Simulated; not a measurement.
# Ga4Cd2S8Se, PBE: a self-consistent calculation at fixed positions

Program: an electronic-structure code (development build), plane waves with its own PAW datasets. The cell is a crystal's, with a point defect. It was generated, and needn't be a real material.

## Input

Lengths are in Å, energies in eV and positions fractional. Keys for the starting density, mixing and convergence are left out.

```yaml
crystal:
  lattice:
    - [-2.972692, 2.82581, 5.27105]
    - [5.814495, -0.110036, -0.011542]
    - [2.752619, 8.661056, -5.4945]
  atoms:
    - { symbol: Ga, position: [0.209235, 0.440179, 0.269086] }
    - { symbol: Ga, position: [0.813763, 0.55376, 0.726287] }
    - { symbol: Ga, position: [0.145043, 0.276853, 0.636008] }
    - { symbol: Ga, position: [0.635545, 0.232619, 0.115268] }
    - { symbol: Cd, position: [0.989006, 0.96408, 0.010566] }
    - { symbol: Cd, position: [0.470213, 0.955168, 0.50396] }
    - { symbol: S, position: [0.314222, 0.437241, 0.061184] }
    - { symbol: S, position: [0.840059, 0.385212, 0.552469] }
    - { symbol: S, position: [0.162261, 0.131722, 0.423836] }
    - { symbol: S, position: [0.654072, 0.05309, 0.917497] }
    - { symbol: S, position: [0.070308, 0.87095, 0.803622] }
    - { symbol: S, position: [0.616512, 0.87846, 0.2892] }
    - { symbol: S, position: [0.452287, 0.620577, 0.70134] }
    - { symbol: S, position: [0.907983, 0.613944, 0.215871] }
    - { symbol: Se, position: [0.123522, 0.529626, 0.83137] }
kpoints:
  mp_grid: { grid: [3, 4, 2], shift: [0.0, 0.0, 0.5] }
magnetization:
  spin_polarized: true
scf:
  occupations: { method: gaussian, width: 0.1197 }
hamiltonian:
  pseudopotentials: { kind: paw }
  xc: pbe
total_charge: 1
basis:
  ecutwfc: 420
```

## Result

- Free energy: -44334.1611 eV per cell, -2955.6107 eV per atom (its zero depends on the PAW datasets)
- Energy extrapolated to zero smearing: -44334.1299 eV per cell
- Valence electrons: 155
- k-points at the start of the run: 12
- Spin: collinear, with every site's spin moment under 0.01 μB

Electrons near each atom are the smooth valence density's integral over a sphere (radii in Å: Ga 1.40, Cd 1.40, S 1.32, Se 1.40). The spheres may overlap, only waves up to 11 Å⁻¹ are summed, and the values aren't ionic charges.

| Atom | Electrons |
|---|---|
| Ga 1 | 12.07 |
| Ga 2 | 12.42 |
| Ga 3 | 12.02 |
| Ga 4 | 11.72 |
| Cd 5 | 18.70 |
| Cd 6 | 18.61 |
| S 7 | 5.15 |
| S 8 | 5.23 |
| S 9 | 5.38 |
| S 10 | 5.11 |
| S 11 | 5.65 |
| S 12 | 5.10 |
| S 13 | 5.32 |
| S 14 | 5.15 |
| Se 15 | 15.31 |

Long-wave Fourier components of the smooth valence density, as its integral over the cell times exp(-iG·r), in electrons:

| h k l | d, Å | Re | Im |
|---|---|---|---|
| 0 0 1 | 10.265 | 5.05 | 13.1 |
| 1 0 0 | 5.931 | 17.9 | -10.9 |
| 1 0 -1 | 5.318 | 21.8 | -6.71 |
| 0 0 2 | 5.133 | 1.70 | -11.8 |
| 1 -1 -1 | 5.111 | 11.1 | -4.27 |
| 1 -1 0 | 5.096 | -10.8 | 11.9 |
| 0 1 0 | 5.089 | -2.43 | -8.34 |
| 1 0 1 | 4.970 | 25.2 | 26.7 |
| 0 1 1 | 4.941 | -9.75 | -11.5 |
| 0 1 -1 | 4.254 | 8.07 | 14.8 |
| 1 -1 -2 | 4.187 | 10.6 | 3.05 |
| 1 -1 1 | 4.163 | 19.4 | -10.4 |
| 1 0 -2 | 4.040 | -23.8 | -4.17 |
| 0 1 2 | 4.007 | 35.3 | -3.96 |

This state isn't known to be the ground state.
